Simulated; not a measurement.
# Sm4Co8, PBE: a self-consistent calculation at fixed positions

Program: an electronic-structure code (development build), plane waves with its own PAW datasets. The cell is a known structure type with other elements put in, at an estimated volume. It was generated, and needn't be a real material.

## Input

Lengths are in Å, energies in eV and positions fractional. Keys for the starting density, mixing and convergence are left out.

```yaml
crystal:
  lattice:
    - [3.61511795, 3.61511795, 7.23023591]
    - [7.23023591, 3.61511795, 3.61511795]
    - [3.61511795, 7.23023591, 3.61511795]
  atoms:
    - { symbol: Sm, position: [0.0, 0.0, 0.0] }
    - { symbol: Sm, position: [0.5, 0.5, 0.5] }
    - { symbol: Sm, position: [0.125, 0.125, 0.125] }
    - { symbol: Sm, position: [0.625, 0.625, 0.625] }
    - { symbol: Co, position: [0.3125, 0.3125, 0.3125] }
    - { symbol: Co, position: [0.8125, 0.8125, 0.8125] }
    - { symbol: Co, position: [0.0625, 0.5625, 0.0625] }
    - { symbol: Co, position: [0.5625, 0.0625, 0.5625] }
    - { symbol: Co, position: [0.0625, 0.5625, 0.5625] }
    - { symbol: Co, position: [0.5625, 0.0625, 0.0625] }
    - { symbol: Co, position: [0.0625, 0.0625, 0.5625] }
    - { symbol: Co, position: [0.5625, 0.5625, 0.0625] }
kpoints:
  mp_grid: { grid: [4, 4, 4], shift: [0.5, 0.5, 0.5] }
magnetization:
  spin_polarized: true
scf:
  occupations: { method: fermi_dirac }
hamiltonian:
  pseudopotentials: { kind: paw }
  xc: pbe
basis:
  ecutwfc: 420
```

## Result

- Free energy: -73988.4376 eV per cell, -6165.7031 eV per atom (its zero depends on the PAW datasets)
- Energy extrapolated to zero smearing: -73987.8413 eV per cell
- Valence electrons: 200
- k-points at the start of the run: 10
- Spin: collinear
- Total spin moment of the cell: about 13.9 μB

Electrons near each atom are the smooth valence density's integral over a sphere (radii in Å: Sm 1.40, Co 1.39). The spheres may overlap, only waves up to 11 Å⁻¹ are summed, and the values aren't ionic charges. The spin moments are the program's own, from other spheres that don't overlap.

| Atom | Electrons | Spin moment, μB |
|---|---|---|
| Sm 1 | 14.02 | 5.65 |
| Sm 2 | 14.02 | 5.65 |
| Sm 3 | 14.02 | 5.65 |
| Sm 4 | 14.02 | 5.65 |
| Co 5 | 16.76 | -1.37 |
| Co 6 | 16.76 | -1.37 |
| Co 7 | 16.76 | -1.37 |
| Co 8 | 16.76 | -1.37 |
| Co 9 | 16.76 | -1.37 |
| Co 10 | 16.76 | -1.37 |
| Co 11 | 16.76 | -1.37 |
| Co 12 | 16.76 | -1.37 |

Long-wave Fourier components of the smooth valence density, as its integral over the cell times exp(-iG·r), in electrons:

| h k l | d, Å | Re | Im |
|---|---|---|---|
| 1 0 1 | 4.174 | -18.1 | 18.1 |
| 0 1 1 | 4.174 | -18.1 | 18.1 |
| 1 1 0 | 4.174 | -18.1 | 18.1 |
| 2 2 2 | 4.174 | -18.2 | -18.2 |
| 1 0 -1 | 2.556 | 29.2 | 0.00 |
| 0 1 -1 | 2.556 | 29.2 | 0.00 |
| 1 -1 0 | 2.556 | 29.2 | 0.00 |
| 3 2 3 | 2.556 | 29.2 | 0.00 |
| 2 3 3 | 2.556 | 29.2 | 0.00 |
| 3 3 2 | 2.556 | 29.2 | 0.00 |
| 0 0 2 | 2.180 | 40.7 | -40.7 |
| 2 0 0 | 2.180 | 40.7 | -40.7 |
| 0 2 0 | 2.180 | 40.7 | -40.7 |
| 1 2 3 | 2.180 | 40.7 | 40.7 |

This state isn't known to be the ground state. An open f shell has many self-consistent states, and a run often ends in a higher one.
